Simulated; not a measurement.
# SO4Zn, PBE: a self-consistent calculation at fixed positions

Program: an electronic-structure code (development build), plane waves with its own PAW datasets. The cell is strained, with displaced atoms. It was generated, and needn't be a real material.

## Input

Lengths are in Å, energies in eV and positions fractional. Keys for the starting density, mixing and convergence are left out.

```yaml
crystal:
  lattice:
    - [0.06731, 3.640921, 3.665496]
    - [3.48407, 0.099438, 3.633368]
    - [3.596951, 3.721673, -0.013443]
  atoms:
    - { symbol: S, position: [0.002589, 0.967343, 0.036051] }
    - { symbol: O, position: [0.900293, 0.855548, 0.848288] }
    - { symbol: O, position: [0.88828, 0.880625, 0.353633] }
    - { symbol: O, position: [0.322859, 0.892199, 0.884151] }
    - { symbol: O, position: [0.873008, 0.369245, 0.902576] }
    - { symbol: Zn, position: [0.763549, 0.740172, 0.735489] }
kpoints:
  mp_grid: { grid: [5, 5, 4], shift: [0.5, 0.5, 0.0] }
magnetization:
  spin_polarized: false
scf:
  occupations: { method: gaussian, width: 0.0392 }
  lower_state_search: "off"
hamiltonian:
  pseudopotentials: { kind: paw }
  xc: pbe
basis:
  ecutwfc: 420
```

## Result

- Free energy: -6481.1824 eV per cell, -1080.1971 eV per atom (its zero depends on the PAW datasets)
- Energy extrapolated to zero smearing: -6481.1824 eV per cell
- Valence electrons: 42
- k-points at the start of the run: 51
- Spin: not polarised

Electrons near each atom are the smooth valence density's integral over a sphere (radii in Å: S 1.32, O 0.95, Zn 1.40). The spheres may overlap, only waves up to 11 Å⁻¹ are summed, and the values aren't ionic charges.

| Atom | Electrons |
|---|---|
| S 1 | 10.21 |
| O 2 | 5.97 |
| O 3 | 6.32 |
| O 4 | 6.25 |
| O 5 | 6.08 |
| Zn 6 | 15.58 |

Long-wave Fourier components of the smooth valence density, as its integral over the cell times exp(-iG·r), in electrons:

| h k l | d, Å | Re | Im |
|---|---|---|---|
| 0 0 1 | 4.234 | 10.7 | 15.6 |
| 1 1 1 | 4.212 | 11.1 | -17.3 |
| 1 0 0 | 4.105 | 13.8 | 15.0 |
| 0 1 0 | 4.056 | 10.1 | 17.1 |
| 1 1 0 | 3.656 | -4.07 | 0.78 |
| 1 0 1 | 3.628 | -3.90 | -0.48 |
| 0 1 1 | 3.503 | -6.85 | -1.61 |
| 1 1 2 | 2.586 | 9.16 | -1.83 |
| 2 1 1 | 2.583 | 9.78 | -2.76 |
| 0 1 -1 | 2.568 | 9.21 | -0.06 |
| 1 0 -1 | 2.546 | 9.08 | -2.19 |
| 1 2 1 | 2.513 | 9.16 | 0.77 |
| 1 -1 0 | 2.459 | 8.97 | -4.26 |
| 2 1 2 | 2.215 | -2.03 | -0.50 |

This state isn't known to be the ground state.
